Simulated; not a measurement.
# ScBa3Hg2, PBE: a self-consistent calculation at fixed positions

Program: an electronic-structure code (development build), plane waves with its own PAW datasets. The cell is a crystal's, with a point defect. It was generated, and needn't be a real material.

## Input

Lengths are in Å, energies in eV and positions fractional. Keys for the starting density, mixing and convergence are left out.

```yaml
crystal:
  lattice:
    - [0.001907, 8.144243, 0.002259]
    - [4.05499, 0.000954, -0.036972]
    - [2.09483, 2.034496, -7.444197]
  atoms:
    - { symbol: Sc, position: [0.188045, 0.371967, 0.260478] }
    - { symbol: Ba, position: [0.695081, 0.369129, 0.257776] }
    - { symbol: Ba, position: [0.319784, 0.630992, 0.738809] }
    - { symbol: Ba, position: [0.817558, 0.634993, 0.736205] }
    - { symbol: Hg, position: [0.003375, 0.996489, 0.99978] }
    - { symbol: Hg, position: [0.498471, 0.023105, 0.989337] }
kpoints:
  mp_grid: { grid: [3, 5, 3], shift: [0.0, 0.0, 0.5] }
magnetization:
  spin_polarized: false
scf:
  occupations: { method: fermi_dirac, width: 0.011 }
  lower_state_search: "off"
hamiltonian:
  pseudopotentials: { kind: paw }
  xc: pbe
basis:
  ecutwfc: 420
```

## Result

- Free energy: -47612.1699 eV per cell, -7935.3617 eV per atom (its zero depends on the PAW datasets)
- Energy extrapolated to zero smearing: -47612.1674 eV per cell
- Valence electrons: 81
- k-points at the start of the run: 23
- Spin: not polarised

Electrons near each atom are the smooth valence density's integral over a sphere (radii in Å: Sc 1.40, Ba 1.40, Hg 1.40). The spheres may overlap, only waves up to 11 Å⁻¹ are summed, and the values aren't ionic charges.

| Atom | Electrons |
|---|---|
| Sc 1 | 9.18 |
| Ba 2 | 7.36 |
| Ba 3 | 7.37 |
| Ba 4 | 7.37 |
| Hg 5 | 18.60 |
| Hg 6 | 18.59 |

Long-wave Fourier components of the smooth valence density, as its integral over the cell times exp(-iG·r), in electrons:

| h k l | d, Å | Re | Im |
|---|---|---|---|
| 1 0 0 | 7.855 | 0.87 | -1.92 |
| 0 0 1 | 7.425 | 34.6 | -0.45 |
| 1 0 1 | 6.288 | -1.80 | -2.70 |
| 1 0 -1 | 4.801 | 1.87 | 1.97 |
| 0 1 1 | 3.929 | 14.6 | 1.02 |
| 2 0 0 | 3.928 | 14.4 | -1.17 |
| 2 0 1 | 3.927 | 15.0 | 3.27 |
| 0 1 0 | 3.893 | 14.6 | -3.50 |
| 1 0 2 | 3.762 | -0.30 | 0.03 |
| 0 0 2 | 3.713 | 7.78 | 2.00 |
| 1 1 1 | 3.610 | 1.10 | 3.39 |
| 1 -1 0 | 3.595 | 1.09 | -0.26 |
| 1 -1 -1 | 3.425 | -2.51 | -1.26 |
| 1 1 0 | 3.391 | -2.35 | 2.85 |

This state isn't known to be the ground state.
